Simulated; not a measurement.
# SrBi2O5, PBEsol: a self-consistent calculation at fixed positions

Program: an electronic-structure code (development build), plane waves with its own PAW datasets. The cell is a crystal's, with a point defect. It was generated, and needn't be a real material.

## Input

Lengths are in Å, energies in eV and positions fractional. Keys for the starting density, mixing and convergence are left out.

```yaml
crystal:
  lattice:
    - [2.869659, 4.88024, -0.054602]
    - [-2.69135, 4.777294, -0.014244]
    - [-0.038896, -0.038309, 5.416282]
  atoms:
    - { symbol: Sr, position: [0.018744, 0.983884, 0.981056] }
    - { symbol: Bi, position: [0.323074, 0.32013, 0.516268] }
    - { symbol: Bi, position: [0.655697, 0.654825, 0.484523] }
    - { symbol: O, position: [0.617022, 0.343138, 0.260517] }
    - { symbol: O, position: [0.99933, 0.652349, 0.296177] }
    - { symbol: O, position: [0.373256, 0.012536, 0.279598] }
    - { symbol: O, position: [0.00086, 0.370062, 0.72394] }
    - { symbol: O, position: [0.38083, 0.588291, 0.721894] }
kpoints:
  mp_grid: { grid: [4, 4, 4], shift: [0.5, 0.5, 0.5] }
magnetization:
  spin_polarized: false
scf:
  occupations: { method: cold, width: 0.2637 }
  lower_state_search: "off"
hamiltonian:
  pseudopotentials: { kind: paw }
  xc: pbesol
basis:
  ecutwfc: 420
```

## Result

- Free energy: -30777.7107 eV per cell, -3847.2138 eV per atom (its zero depends on the PAW datasets)
- Energy extrapolated to zero smearing: -30777.7205 eV per cell
- Valence electrons: 70
- k-points at the start of the run: 32
- Spin: not polarised

Electrons near each atom are the smooth valence density's integral over a sphere (radii in Å: Sr 1.40, Bi 1.40, O 0.95). The spheres may overlap, only waves up to 11 Å⁻¹ are summed, and the values aren't ionic charges.

| Atom | Electrons |
|---|---|
| Sr 1 | 8.00 |
| Bi 2 | 13.24 |
| Bi 3 | 12.97 |
| O 4 | 5.55 |
| O 5 | 5.60 |
| O 6 | 5.68 |
| O 7 | 5.65 |
| O 8 | 5.66 |

Long-wave Fourier components of the smooth valence density, as its integral over the cell times exp(-iG·r), in electrons:

| h k l | d, Å | Re | Im |
|---|---|---|---|
| 0 0 1 | 5.415 | -20.9 | -4.57 |
| 1 0 0 | 4.895 | -5.16 | -5.57 |
| 1 1 0 | 4.826 | -4.49 | -2.45 |
| 0 1 0 | 4.742 | -13.2 | -1.76 |
| 1 0 -1 | 3.667 | 9.27 | -3.48 |
| 1 1 -1 | 3.628 | 12.6 | -2.39 |
| 1 0 1 | 3.597 | 18.9 | 5.24 |
| 1 1 1 | 3.579 | 18.5 | 4.47 |
| 0 1 1 | 3.577 | 17.6 | -5.73 |
| 0 1 -1 | 3.558 | 13.8 | 6.70 |
| 2 1 0 | 2.830 | 7.09 | 5.66 |
| 1 -1 0 | 2.779 | 10.9 | -4.89 |
| 1 2 0 | 2.741 | 7.51 | -1.36 |
| 0 0 2 | 2.708 | -1.50 | 2.36 |

This state isn't known to be the ground state.
